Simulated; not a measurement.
# Pd4Sb7, PBE with spin-orbit coupling: a self-consistent calculation at fixed positions

Program: an electronic-structure code (development build), plane waves with its own PAW datasets. The cell is a crystal's, with a point defect. It was generated, and needn't be a real material.

## Input

Lengths are in Å, energies in eV and positions fractional. Keys for the starting density, mixing and convergence are left out.

```yaml
crystal:
  lattice:
    - [6.476554, 0.10664, -0.012823]
    - [0.10664, 6.494656, -0.040355]
    - [-0.012823, -0.040355, 6.637181]
  atoms:
    - { symbol: Pd, position: [0.967661, 0.963918, 0.003516] }
    - { symbol: Pd, position: [0.524802, 0.005588, 0.513023] }
    - { symbol: Pd, position: [0.498376, 0.510357, 0.013782] }
    - { symbol: Pd, position: [0.989824, 0.502136, 0.522974] }
    - { symbol: Sb, position: [0.357204, 0.354014, 0.341561] }
    - { symbol: Sb, position: [0.137304, 0.605883, 0.871526] }
    - { symbol: Sb, position: [0.875594, 0.130561, 0.630555] }
    - { symbol: Sb, position: [0.621233, 0.867319, 0.110339] }
    - { symbol: Sb, position: [0.617503, 0.646297, 0.607069] }
    - { symbol: Sb, position: [0.84801, 0.384721, 0.123269] }
    - { symbol: Sb, position: [0.105668, 0.854019, 0.354857] }
kpoints:
  mp_grid: { grid: [3, 3, 3], shift: [0.0, 0.5, 0.5] }
magnetization:
  noncollinear: true
  spin_orbit: true
scf:
  occupations: { method: fermi_dirac }
hamiltonian:
  pseudopotentials: { kind: paw_fr }
  xc: pbe
basis:
  ecutwfc: 420
```

## Result

- Free energy: -73309.2108 eV per cell, -6664.4737 eV per atom (its zero depends on the PAW datasets)
- Energy extrapolated to zero smearing: -73309.1180 eV per cell
- Valence electrons: 177
- k-points at the start of the run: 14
- Spin: spinor wavefunctions, with every site's spin moment under 0.01 μB

Electrons near each atom are the smooth valence density's integral over a sphere (radii in Å: Pd 1.40, Sb 1.40). The spheres may overlap, only waves up to 11 Å⁻¹ are summed, and the values aren't ionic charges.

| Atom | Electrons |
|---|---|
| Pd 1 | 17.43 |
| Pd 2 | 17.39 |
| Pd 3 | 17.54 |
| Pd 4 | 17.46 |
| Sb 5 | 13.06 |
| Sb 6 | 13.15 |
| Sb 7 | 13.12 |
| Sb 8 | 13.07 |
| Sb 9 | 13.12 |
| Sb 10 | 13.10 |
| Sb 11 | 13.07 |

Long-wave Fourier components of the smooth valence density, as its integral over the cell times exp(-iG·r), in electrons:

| h k l | d, Å | Re | Im |
|---|---|---|---|
| 0 0 1 | 6.637 | -5.77 | -9.78 |
| 0 1 0 | 6.492 | -10.7 | 14.3 |
| 1 0 0 | 6.474 | 8.20 | 16.2 |
| 0 1 -1 | 4.669 | -2.44 | 12.4 |
| 1 1 0 | 4.661 | 7.18 | 8.90 |
| 1 0 -1 | 4.643 | 9.05 | -3.52 |
| 1 0 1 | 4.626 | -3.56 | 11.6 |
| 0 1 1 | 4.613 | -12.2 | 4.92 |
| 1 -1 0 | 4.511 | 0.23 | 14.3 |
| 1 1 -1 | 3.835 | 31.9 | 1.34 |
| 1 1 1 | 3.794 | 35.8 | 5.71 |
| 1 -1 1 | 3.741 | 12.5 | -1.75 |
| 1 -1 -1 | 3.720 | 39.4 | 13.0 |
| 0 0 2 | 3.318 | 46.0 | -18.6 |

This state isn't known to be the ground state.
